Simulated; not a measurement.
# Na2Be2Pb2, PBE: a self-consistent calculation at fixed positions

Program: an electronic-structure code (development build), plane waves with its own PAW datasets. The cell is a known structure type with other elements put in, at an estimated volume. It was generated, and needn't be a real material.

## Input

Lengths are in Å, energies in eV and positions fractional. Keys for the starting density, mixing and convergence are left out.

```yaml
crystal:
  lattice:
    - [4.098343, 0.0, 0.0]
    - [-2.049172, 3.549273, 0.0]
    - [0.0, 0.0, 9.599994]
  atoms:
    - { symbol: Na, position: [0.0, 0.0, 0.0] }
    - { symbol: Na, position: [0.0, 0.0, 0.5] }
    - { symbol: Be, position: [0.3333, 0.6667, 0.75] }
    - { symbol: Be, position: [0.6666, 0.3333, 0.25] }
    - { symbol: Pb, position: [0.3333, 0.6667, 0.25] }
    - { symbol: Pb, position: [0.6666, 0.3333, 0.75] }
kpoints:
  mp_grid: { grid: [5, 5, 2], shift: [0.0, 0.0, 0.5] }
magnetization:
  spin_polarized: false
scf:
  occupations: { method: fermi_dirac }
  lower_state_search: "off"
hamiltonian:
  pseudopotentials: { kind: paw }
  xc: pbe
basis:
  ecutwfc: 420
```

## Result

- Free energy: -26969.2116 eV per cell, -4494.8686 eV per atom (its zero depends on the PAW datasets)
- Energy extrapolated to zero smearing: -26969.1827 eV per cell
- Valence electrons: 50
- k-points at the start of the run: 9
- Spin: not polarised

Electrons near each atom are the smooth valence density's integral over a sphere (radii in Å: Na 1.40, Be 1.31, Pb 1.40). The spheres may overlap, only waves up to 11 Å⁻¹ are summed, and the values aren't ionic charges.

| Atom | Electrons |
|---|---|
| Na 1 | 8.24 |
| Na 2 | 8.24 |
| Be 3 | 1.94 |
| Be 4 | 1.94 |
| Pb 5 | 12.28 |
| Pb 6 | 12.28 |

Long-wave Fourier components of the smooth valence density, as its integral over the cell times exp(-iG·r), in electrons:

| h k l | d, Å | Re | Im |
|---|---|---|---|
| 0 0 2 | 4.800 | -8.57 | 0.00 |
| 0 1 0 | 3.549 | 4.58 | 0.00 |
| 1 0 0 | 3.549 | 4.58 | 0.00 |
| 1 -1 0 | 3.549 | 4.58 | 0.00 |
| 0 1 1 | 3.329 | 13.1 | 0.00 |
| 0 1 -1 | 3.329 | -13.1 | 0.00 |
| 1 0 1 | 3.329 | -13.1 | 0.00 |
| 1 0 -1 | 3.329 | 13.1 | 0.00 |
| 1 -1 1 | 3.329 | 13.1 | 0.00 |
| 1 -1 -1 | 3.329 | -13.1 | 0.00 |
| 0 1 2 | 2.854 | 20.5 | 0.00 |
| 0 1 -2 | 2.854 | 20.5 | 0.00 |
| 1 0 2 | 2.854 | 20.5 | 0.00 |
| 1 0 -2 | 2.854 | 20.5 | 0.00 |

This state isn't known to be the ground state.
